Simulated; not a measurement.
# F8Ni4, r2SCAN: a self-consistent calculation at fixed positions

Program: an electronic-structure code (development build), plane waves with its own PAW datasets. The cell matches entry 2100984 of the Crystallography Open Database, at 1.045 times its volume per atom.

## Input

Lengths are in Å, energies in eV and positions fractional. Keys for the starting density, mixing and convergence are left out.

```yaml
crystal:
  lattice:
    - [9.43811969, 0.0, 0.0]
    - [0.0, 4.71905984, 0.0]
    - [0.0, 0.0, 3.12959824]
  atoms:
    - { symbol: F, position: [0.151845, 0.30369, 0.0] }
    - { symbol: F, position: [0.651845, 0.30369, 0.0] }
    - { symbol: F, position: [0.098155, 0.80369, 0.5] }
    - { symbol: F, position: [0.598155, 0.80369, 0.5] }
    - { symbol: F, position: [0.348155, 0.69631, 0.0] }
    - { symbol: F, position: [0.848155, 0.69631, 0.0] }
    - { symbol: F, position: [0.401845, 0.19631, 0.5] }
    - { symbol: F, position: [0.901845, 0.19631, 0.5] }
    - { symbol: Ni, position: [0.0, 0.0, 0.0] }
    - { symbol: Ni, position: [0.5, 0.0, 0.0] }
    - { symbol: Ni, position: [0.25, 0.5, 0.5] }
    - { symbol: Ni, position: [0.75, 0.5, 0.5] }
kpoints:
  mp_grid: { grid: [2, 4, 6], shift: [0.0, 0.0, 0.5] }
magnetization:
  spin_polarized: true
scf:
  occupations: { method: gaussian, width: 0.1979 }
hamiltonian:
  pseudopotentials: { kind: paw }
  xc: r2scan
basis:
  ecutwfc: 500
```

## Result

- Free energy: -29862.9338 eV per cell, -2488.5778 eV per atom (its zero depends on the PAW datasets)
- Energy extrapolated to zero smearing: -29862.9338 eV per cell
- Valence electrons: 128
- k-points at the start of the run: 24 (the crystal's symmetry wasn't imposed)
- Spin: collinear
- Total spin moment of the cell: about 0.0 μB

Electrons near each atom are the smooth valence density's integral over a sphere (radii in Å: F 0.96, Ni 1.38). The spheres may overlap, only waves up to 11 Å⁻¹ are summed, and the values aren't ionic charges. The spin moments are the program's own, from other spheres that don't overlap.

| Atom | Electrons | Spin moment, μB |
|---|---|---|
| F 1 | 6.76 | 0.03 |
| F 2 | 6.76 | 0.03 |
| F 3 | 6.76 | -0.03 |
| F 4 | 6.76 | -0.03 |
| F 5 | 6.76 | 0.03 |
| F 6 | 6.76 | 0.03 |
| F 7 | 6.76 | -0.03 |
| F 8 | 6.76 | -0.03 |
| Ni 9 | 17.42 | -1.72 |
| Ni 10 | 17.42 | -1.72 |
| Ni 11 | 17.42 | 1.72 |
| Ni 12 | 17.42 | 1.72 |

Long-wave Fourier components of the smooth valence density, as its integral over the cell times exp(-iG·r), in electrons:

| h k l | d, Å | Re | Im |
|---|---|---|---|
| 2 1 0 | 3.337 | 60.9 | 0.00 |
| 2 -1 0 | 3.337 | 60.9 | 0.00 |
| 2 0 1 | 2.608 | 36.7 | 0.00 |
| 2 0 -1 | 2.608 | 36.7 | 0.00 |
| 0 1 1 | 2.608 | 36.7 | 0.00 |
| 0 1 -1 | 2.608 | 36.7 | 0.00 |
| 4 0 0 | 2.360 | 18.2 | 0.00 |
| 0 2 0 | 2.360 | 18.2 | 0.00 |
| 2 1 1 | 2.283 | -32.4 | 0.00 |
| 2 1 -1 | 2.283 | -32.4 | 0.00 |
| 2 -1 1 | 2.283 | 32.4 | 0.00 |
| 2 -1 -1 | 2.283 | 32.4 | 0.00 |
| 4 1 0 | 2.110 | 20.0 | 0.00 |
| 4 -1 0 | 2.110 | -20.0 | 0.00 |

This state isn't known to be the ground state.
